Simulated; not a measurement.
# O4Na4Cu4, PBE +U: a self-consistent calculation at fixed positions

Program: an electronic-structure code (development build), plane waves with its own PAW datasets. The cell matches entry 1536949 of the Crystallography Open Database, at 0.978 times its volume per atom.

## Input

Lengths are in Å, energies in eV and positions fractional. Keys for the starting density, mixing and convergence are left out.

```yaml
crystal:
  lattice:
    - [-4.39750371, 4.39750371, 2.31562491]
    - [4.39750371, -4.39750371, 2.31562491]
    - [4.39750371, 4.39750371, -2.31562491]
  atoms:
    - { symbol: O, position: [0.0, 0.2917, 0.2917] }
    - { symbol: O, position: [0.2917, 0.0, 0.2917] }
    - { symbol: O, position: [0.0, 0.7083, 0.7083] }
    - { symbol: O, position: [0.7083, 0.0, 0.7083] }
    - { symbol: Na, position: [0.1736, 0.5, 0.6736] }
    - { symbol: Na, position: [0.5, 0.8264, 0.3264] }
    - { symbol: Na, position: [0.8264, 0.5, 0.3264] }
    - { symbol: Na, position: [0.5, 0.1736, 0.6736] }
    - { symbol: Cu, position: [0.1483, 0.1483, 0.2966] }
    - { symbol: Cu, position: [0.1483, 0.8517, 0.0] }
    - { symbol: Cu, position: [0.8517, 0.8517, 0.7034] }
    - { symbol: Cu, position: [0.8517, 0.1483, 0.0] }
kpoints:
  mp_grid: { grid: [5, 5, 3], shift: [0.5, 0.5, 0.5] }
magnetization:
  spin_polarized: true
scf:
  occupations: { method: fermi_dirac, width: 0.063 }
hamiltonian:
  pseudopotentials: { kind: paw }
  xc: pbe
  hubbard:
    projectors: all-electron-ortho-atomic
    sites:
      - { species: Cu, l: d, u_eff: 4.24 }
      - { species: O, l: p, u_eff: 5.95 }
basis:
  ecutwfc: 420
```

## Result

- Free energy: -34708.4813 eV per cell, -2892.3734 eV per atom (its zero depends on the PAW datasets)
- Energy extrapolated to zero smearing: -34708.4813 eV per cell
- Valence electrons: 136
- k-points at the start of the run: 24
- Spin: collinear, with every site's spin moment under 0.01 μB

Electrons near each atom are the smooth valence density's integral over a sphere (radii in Å: O 0.95, Na 1.40, Cu 1.40). The spheres may overlap, only waves up to 11 Å⁻¹ are summed, and the values aren't ionic charges.

| Atom | Electrons |
|---|---|
| O 1 | 5.80 |
| O 2 | 5.80 |
| O 3 | 5.80 |
| O 4 | 5.80 |
| Na 5 | 8.45 |
| Na 6 | 8.45 |
| Na 7 | 8.45 |
| Na 8 | 8.45 |
| Cu 9 | 19.22 |
| Cu 10 | 19.22 |
| Cu 11 | 19.22 |
| Cu 12 | 19.22 |

Long-wave Fourier components of the smooth valence density, as the integral over the cell of the density times exp(-iG·r), in electrons:

| h k l | d, Å | Re | Im |
|---|---|---|---|
| 1 -1 0 | 6.219 | 3.97 | 0.00 |
| 0 0 1 | 6.219 | 3.97 | 0.00 |
| 1 -1 1 | 4.397 | -11.1 | 0.00 |
| 1 -1 -1 | 4.397 | -11.1 | 0.00 |
| 0 1 0 | 4.098 | 38.8 | 0.00 |
| 0 1 -1 | 4.098 | 38.8 | 0.00 |
| 1 0 0 | 4.098 | 38.8 | 0.00 |
| 1 0 -1 | 4.098 | 38.8 | 0.00 |
| 2 -2 0 | 3.110 | -26.8 | 0.00 |
| 0 0 2 | 3.110 | -26.8 | 0.00 |
| 0 1 1 | 2.998 | -6.47 | 0.00 |
| 0 1 -2 | 2.998 | -6.47 | 0.00 |
| 1 0 1 | 2.998 | -6.47 | 0.00 |
| 1 0 -2 | 2.998 | -6.47 | 0.00 |

This state isn't known to be the ground state.
